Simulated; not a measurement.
# S5Ti2Na5, a composed functional +U: a self-consistent calculation at fixed positions

Program: an electronic-structure code (development build), plane waves with its own PAW datasets. The cell is a known structure type with other elements put in, at an estimated volume. It was generated, and needn't be a real material.

## Input

Lengths are in Å, energies in eV and positions fractional. Keys for the starting density, mixing and convergence are left out.

```yaml
crystal:
  lattice:
    - [0.0, 0.0, 6.352845]
    - [4.671209, -4.671209, 3.176422]
    - [4.671209, 4.671209, -3.176422]
  atoms:
    - { symbol: S, position: [0.0, 0.3101, 0.3101] }
    - { symbol: S, position: [0.3101, 0.6899, 0.3101] }
    - { symbol: S, position: [0.0, 0.6899, 0.6899] }
    - { symbol: S, position: [0.6899, 0.3101, 0.6899] }
    - { symbol: Ti, position: [0.733, 0.5, 0.5], spin: 1.0 }
    - { symbol: Ti, position: [0.233, 0.5, 0.5], spin: -1.0 }
    - { symbol: S, position: [0.506, 0.0, 0.0] }
    - { symbol: Na, position: [0.971, 0.0, 0.0] }
    - { symbol: Na, position: [0.5203, 0.0, 0.4166] }
    - { symbol: Na, position: [0.5203, 0.5834, 0.0] }
    - { symbol: Na, position: [0.1037, 0.0, 0.5834] }
    - { symbol: Na, position: [0.1037, 0.4166, 0.0] }
kpoints:
  mp_grid: { grid: [4, 3, 3], shift: [0.0, 0.0, 0.0] }
magnetization:
  spin_polarized: true
scf:
  occupations: { method: fermi_dirac }
hamiltonian:
  pseudopotentials: { kind: paw }
  xc: { exchange: rpbe, correlation: lyp }
  hubbard:
    sites: [{ species: Ti, l: d, u_eff: 6.45 }]
    projectors: all-electron-ortho-atomic
basis:
  ecutwfc: 420
```

## Result

- Free energy: -16999.2808 eV per cell, -1416.6067 eV per atom (its zero depends on the PAW datasets)
- Energy extrapolated to zero smearing: -16999.2806 eV per cell
- Valence electrons: 99
- k-points at the start of the run: 19 (the crystal's symmetry wasn't imposed)
- Spin: collinear
- Total spin moment of the cell: about -1.0 μB

Electrons near each atom are the smooth valence density's integral over a sphere (radii in Å: S 1.32, Ti 1.40, Na 1.40). The spheres may overlap, only waves up to 11 Å⁻¹ are summed, and the values aren't ionic charges. The spin moments are the program's own, from other spheres that don't overlap.

| Atom | Electrons | Spin moment, μB |
|---|---|---|
| S 1 | 5.54 | -0.01 |
| S 2 | 5.53 | -0.01 |
| S 3 | 5.54 | -0.01 |
| S 4 | 5.53 | -0.01 |
| Ti 5 | 10.89 | 0.80 |
| Ti 6 | 11.08 | -1.41 |
| S 7 | 5.20 | -0.01 |
| Na 8 | 8.23 | 0.00 |
| Na 9 | 8.24 | 0.00 |
| Na 10 | 8.24 | 0.00 |
| Na 11 | 8.24 | 0.00 |
| Na 12 | 8.24 | 0.00 |

Long-wave Fourier components of the smooth valence density, as its integral over the cell times exp(-iG·r), in electrons:

| h k l | d, Å | Re | Im |
|---|---|---|---|
| 0 0 1 | 6.606 | -12.7 | 0.00 |
| 0 1 0 | 6.606 | -12.7 | 0.00 |
| 1 0 0 | 5.253 | 5.75 | -6.02 |
| 1 0 -1 | 5.253 | 5.69 | -5.81 |
| 1 1 0 | 5.253 | 5.69 | -5.81 |
| 1 1 -1 | 5.253 | 5.75 | -6.02 |
| 0 1 1 | 4.671 | 6.95 | 0.00 |
| 0 1 -1 | 4.671 | 6.95 | 0.00 |
| 1 0 1 | 3.491 | -1.70 | 7.41 |
| 1 -1 0 | 3.491 | -1.70 | 7.41 |
| 1 1 1 | 3.491 | -1.69 | 7.07 |
| 1 -1 -1 | 3.491 | -1.69 | 7.07 |
| 1 0 -2 | 3.491 | -1.69 | 7.07 |
| 1 2 0 | 3.491 | -1.69 | 7.07 |

This state isn't known to be the ground state.
